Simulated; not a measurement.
# O3NbCu, PBE: a self-consistent calculation at fixed positions

Program: an electronic-structure code (development build), plane waves with its own PAW datasets. The cell is a known structure type with other elements put in, then strained and with its atoms displaced. It was generated, and needn't be a real material.

## Input

Lengths are in Å, energies in eV and positions fractional. Keys for the starting density, mixing and convergence are left out.

```yaml
crystal:
  lattice:
    - [5.20019, 0.000505, -9.8e-05]
    - [2.487296, 5.082657, -0.001533]
    - [-2.520411, 1.199472, 4.325345]
  atoms:
    - { symbol: O, position: [0.342169, 0.213542, 0.969112] }
    - { symbol: Nb, position: [0.211779, 0.944055, 0.848972] }
    - { symbol: O, position: [0.019884, 0.771634, 0.56519] }
    - { symbol: O, position: [0.261062, 0.788125, 0.20396] }
    - { symbol: Cu, position: [0.208531, 0.426937, 0.36299] }
kpoints:
  mp_grid: { grid: [5, 4, 4], shift: [0.0, 0.5, 0.5] }
magnetization:
  spin_polarized: false
scf:
  occupations: { method: fermi_dirac }
  lower_state_search: "off"
hamiltonian:
  pseudopotentials: { kind: paw }
  xc: pbe
basis:
  ecutwfc: 420
```

## Result

- Free energy: -12875.7756 eV per cell, -2575.1551 eV per atom (its zero depends on the PAW datasets)
- Energy extrapolated to zero smearing: -12875.7578 eV per cell
- Valence electrons: 50
- k-points at the start of the run: 40
- Spin: not polarised

Electrons near each atom are the smooth valence density's integral over a sphere (radii in Å: O 0.95, Nb 1.40, Cu 1.40). The spheres may overlap, only waves up to 11 Å⁻¹ are summed, and the values aren't ionic charges.

| Atom | Electrons |
|---|---|
| O 1 | 5.54 |
| Nb 2 | 11.81 |
| O 3 | 5.59 |
| O 4 | 5.55 |
| Cu 5 | 17.81 |

Long-wave Fourier components of the smooth valence density, as the integral over the cell of the density times exp(-iG·r), in electrons:

| h k l | d, Å | Re | Im |
|---|---|---|---|
| 0 1 0 | 4.898 | -2.84 | 1.30 |
| 0 0 1 | 4.326 | -3.61 | -7.23 |
| 1 0 -1 | 4.284 | -0.42 | -0.57 |
| 1 1 0 | 4.283 | -4.46 | 10.5 |
| 1 0 0 | 3.925 | 8.12 | -33.8 |
| 1 1 -1 | 3.799 | -5.68 | -21.4 |
| 0 1 1 | 3.782 | 10.6 | 14.1 |
| 0 1 -1 | 2.883 | 16.1 | -15.5 |
| 1 -1 -1 | 2.850 | -18.1 | -14.2 |
| 1 2 0 | 2.801 | 16.7 | 0.67 |
| 1 1 1 | 2.612 | 12.7 | -6.59 |
| 2 1 -1 | 2.599 | -12.5 | -5.73 |
| 1 0 -2 | 2.574 | -16.9 | 2.42 |
| 1 -1 0 | 2.510 | 0.90 | 0.05 |

This state isn't known to be the ground state.
